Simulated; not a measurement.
# Cu5Gd, PBE: a self-consistent calculation at fixed positions

Program: an electronic-structure code (development build), plane waves with its own PAW datasets. The cell matches entry 1524183 of the Crystallography Open Database, at 1.033 times its volume per atom.

## Input

Lengths are in Å, energies in eV and positions fractional. Keys for the starting density, mixing and convergence are left out.

```yaml
crystal:
  lattice:
    - [5.0914543, 0.0, 0.0]
    - [-2.54572715, 4.40932479, 0.0]
    - [0.0, 0.0, 4.14716949]
  atoms:
    - { symbol: Cu, position: [0.3333, 0.6667, 0.0] }
    - { symbol: Cu, position: [0.6666, 0.3333, 0.0] }
    - { symbol: Cu, position: [0.5, 0.0, 0.5] }
    - { symbol: Cu, position: [0.5, 0.5, 0.5] }
    - { symbol: Cu, position: [0.0, 0.5, 0.5] }
    - { symbol: Gd, position: [0.0, 0.0, 0.0] }
kpoints:
  mp_grid: { grid: [4, 4, 4], shift: [0.0, 0.0, 0.0] }
magnetization:
  spin_polarized: true
scf:
  occupations: { method: fermi_dirac }
hamiltonian:
  pseudopotentials: { kind: paw }
  xc: pbe
basis:
  ecutwfc: 420
```

## Result

- Free energy: -42459.2252 eV per cell, -7076.5375 eV per atom (its zero depends on the PAW datasets)
- Energy extrapolated to zero smearing: -42459.1504 eV per cell
- Valence electrons: 113
- k-points at the start of the run: 21
- Spin: collinear
- Total spin moment of the cell: about 7.5 μB

Electrons near each atom are the smooth valence density's integral over a sphere (radii in Å: Cu 1.40, Gd 1.40). The spheres may overlap, only waves up to 11 Å⁻¹ are summed, and the values aren't ionic charges. The spin moments are the program's own, from other spheres that don't overlap.

| Atom | Electrons | Spin moment, μB |
|---|---|---|
| Cu 1 | 18.70 | 0.02 |
| Cu 2 | 18.70 | 0.02 |
| Cu 3 | 18.74 | 0.04 |
| Cu 4 | 18.74 | 0.04 |
| Cu 5 | 18.74 | 0.04 |
| Gd 6 | 15.72 | 6.99 |

Long-wave Fourier components of the smooth valence density, as its integral over the cell times exp(-iG·r), in electrons:

| h k l | d, Å | Re | Im |
|---|---|---|---|
| 1 0 0 | 4.409 | -19.8 | -0.01 |
| 1 -1 0 | 4.409 | -19.8 | -0.01 |
| 0 1 0 | 4.409 | -19.8 | 0.00 |
| 0 0 1 | 4.147 | -3.29 | 0.00 |
| 1 0 1 | 3.021 | 10.5 | 0.00 |
| 1 0 -1 | 3.021 | 10.5 | 0.00 |
| 1 -1 1 | 3.021 | 10.5 | 0.00 |
| 1 -1 -1 | 3.021 | 10.5 | 0.00 |
| 0 1 1 | 3.021 | 10.5 | 0.00 |
| 0 1 -1 | 3.021 | 10.5 | 0.00 |
| 2 -1 0 | 2.546 | 22.2 | 0.02 |
| 1 1 0 | 2.546 | 22.2 | 0.01 |
| 1 -2 0 | 2.546 | 22.2 | 0.01 |
| 2 0 0 | 2.205 | 31.9 | -0.01 |

This state isn't known to be the ground state.
